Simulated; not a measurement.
# CNH5, a composed functional: a self-consistent calculation at fixed positions

Program: an electronic-structure code (development build), plane waves with its own PAW datasets. The system is an isolated atom, molecule or cluster in a periodic box.

## Input

Lengths are in Å, energies in eV and positions fractional. Keys for the starting density, mixing and convergence are left out.

```yaml
crystal:
  lattice:
    - [14.129501, 0.0, 0.0]
    - [0.0, 13.377342, 0.0]
    - [0.0, 0.0, 14.468866]
  atoms:
    - { symbol: C, position: [0.511720071, 0.514264177, 0.545626643] }
    - { symbol: "N", position: [0.462908081, 0.534375984, 0.462180057] }
    - { symbol: H, position: [0.585635501, 0.541191802, 0.53851585] }
    - { symbol: H, position: [0.508827013, 0.437662687, 0.555523732] }
    - { symbol: H, position: [0.475925106, 0.562337313, 0.595354347] }
    - { symbol: H, position: [0.414364499, 0.490458367, 0.440492869] }
    - { symbol: H, position: [0.515042279, 0.525065222, 0.404645653] }
kpoints:
  mp_grid: { grid: [1, 1, 1], shift: [0.0, 0.0, 0.0] }
magnetization:
  spin_polarized: false
scf:
  occupations: { method: fermi_dirac }
  lower_state_search: "off"
hamiltonian:
  pseudopotentials: { kind: paw }
  xc:
    exchange: { pbe: { weight: 1.0, kappa: 0.882, mu: 0.1639 } }
    correlation: pbesol
basis:
  ecutwfc: 420
```

## Result

- Free energy: -710.1493 eV per cell, -101.4499 eV per atom (its zero depends on the PAW datasets)
- Energy extrapolated to zero smearing: -710.1493 eV per cell
- Valence electrons: 14
- k-points at the start of the run: 1
- Spin: not polarised

Electrons near each atom are the smooth valence density's integral over a sphere (radii in Å: C 1.06, N 1.02, H 0.66). The spheres may overlap, only waves up to 11 Å⁻¹ are summed, and the values aren't ionic charges.

| Atom | Electrons |
|---|---|
| C 1 | 4.84 |
| N 2 | 5.50 |
| H 3 | 0.86 |
| H 4 | 0.95 |
| H 5 | 0.88 |
| H 6 | 1.09 |
| H 7 | 0.81 |

Long-wave Fourier components of the smooth valence density, as its integral over the cell times exp(-iG·r), in electrons:

| h k l | d, Å | Re | Im |
|---|---|---|---|
| 0 0 1 | 14.469 | -12.9 | 0.17 |
| 1 0 0 | 14.130 | -13.3 | -0.89 |
| 0 1 0 | 13.377 | -13.3 | 1.85 |
| 1 0 1 | 10.109 | 11.7 | 0.63 |
| 1 0 -1 | 10.109 | 12.8 | 1.03 |
| 0 1 1 | 9.822 | 12.4 | -1.84 |
| 0 1 -1 | 9.822 | 12.2 | -1.56 |
| 1 1 0 | 9.714 | 12.8 | -0.90 |
| 1 -1 0 | 9.714 | 12.5 | 2.59 |
| 1 1 1 | 8.065 | -11.5 | 0.92 |
| 1 1 -1 | 8.065 | -12.3 | 0.70 |
| 1 -1 1 | 8.065 | -10.9 | -2.16 |
| 1 -1 -1 | 8.065 | -12.2 | -2.61 |
| 0 0 2 | 7.234 | 10.1 | -0.24 |

This state isn't known to be the ground state.
